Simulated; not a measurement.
# S4Na4K4, r2SCAN: a self-consistent calculation at fixed positions

Program: an electronic-structure code (development build), plane waves with its own PAW datasets. The cell is a known structure type with other elements put in, at an estimated volume. It was generated, and needn't be a real material.

## Input

Lengths are in Å, energies in eV and positions fractional. Keys for the starting density, mixing and convergence are left out.

```yaml
crystal:
  lattice:
    - [8.034352, 0.0, 0.0]
    - [0.0, 4.799885, 0.0]
    - [0.0, 0.0, 8.620263]
  atoms:
    - { symbol: S, position: [0.2214, 0.25, 0.3956] }
    - { symbol: S, position: [0.2786, 0.75, 0.8956] }
    - { symbol: S, position: [0.7214, 0.25, 0.1044] }
    - { symbol: S, position: [0.7786, 0.75, 0.6044] }
    - { symbol: Na, position: [0.353, 0.25, 0.0757] }
    - { symbol: Na, position: [0.147, 0.75, 0.5757] }
    - { symbol: Na, position: [0.853, 0.25, 0.4243] }
    - { symbol: Na, position: [0.647, 0.75, 0.9243] }
    - { symbol: K, position: [0.4867, 0.25, 0.6847] }
    - { symbol: K, position: [0.0133, 0.75, 0.1847] }
    - { symbol: K, position: [0.9867, 0.25, 0.8153] }
    - { symbol: K, position: [0.5133, 0.75, 0.3153] }
kpoints:
  mp_grid: { grid: [3, 4, 2], shift: [0.5, 0.5, 0.5] }
magnetization:
  spin_polarized: false
scf:
  occupations: { method: fermi_dirac }
  lower_state_search: "off"
hamiltonian:
  pseudopotentials: { kind: paw }
  xc: r2scan
basis:
  ecutwfc: 500
```

## Result

- Free energy: -15762.9062 eV per cell, -1313.5755 eV per atom (its zero depends on the PAW datasets)
- Energy extrapolated to zero smearing: -15762.9062 eV per cell
- Valence electrons: 96
- k-points at the start of the run: 4
- Spin: not polarised

Electrons near each atom are the smooth valence density's integral over a sphere (radii in Å: S 1.32, Na 1.40, K 1.40). The spheres may overlap, only waves up to 11 Å⁻¹ are summed, and the values aren't ionic charges.

| Atom | Electrons |
|---|---|
| S 1 | 5.25 |
| S 2 | 5.25 |
| S 3 | 5.25 |
| S 4 | 5.25 |
| Na 5 | 8.24 |
| Na 6 | 8.24 |
| Na 7 | 8.24 |
| Na 8 | 8.24 |
| K 9 | 7.83 |
| K 10 | 7.83 |
| K 11 | 7.83 |
| K 12 | 7.83 |

Long-wave Fourier components of the smooth valence density, as its integral over the cell times exp(-iG·r), in electrons:

| h k l | d, Å | Re | Im |
|---|---|---|---|
| 1 0 1 | 5.877 | -8.44 | 0.00 |
| 1 0 -1 | 5.877 | -8.44 | 0.00 |
| 0 0 2 | 4.310 | 4.13 | 0.00 |
| 0 1 1 | 4.194 | -0.52 | 0.00 |
| 0 1 -1 | 4.194 | 0.52 | 0.00 |
| 2 0 0 | 4.017 | 1.38 | 0.00 |
| 1 0 2 | 3.798 | -5.67 | 0.00 |
| 1 0 -2 | 3.798 | 5.67 | 0.00 |
| 1 1 1 | 3.718 | -7.95 | 0.00 |
| 1 1 -1 | 3.718 | -7.95 | 0.00 |
| 1 -1 1 | 3.718 | 7.95 | 0.00 |
| 1 -1 -1 | 3.718 | 7.95 | 0.00 |
| 2 0 1 | 3.641 | 5.85 | 0.00 |
| 2 0 -1 | 3.641 | -5.85 | 0.00 |

This state isn't known to be the ground state.
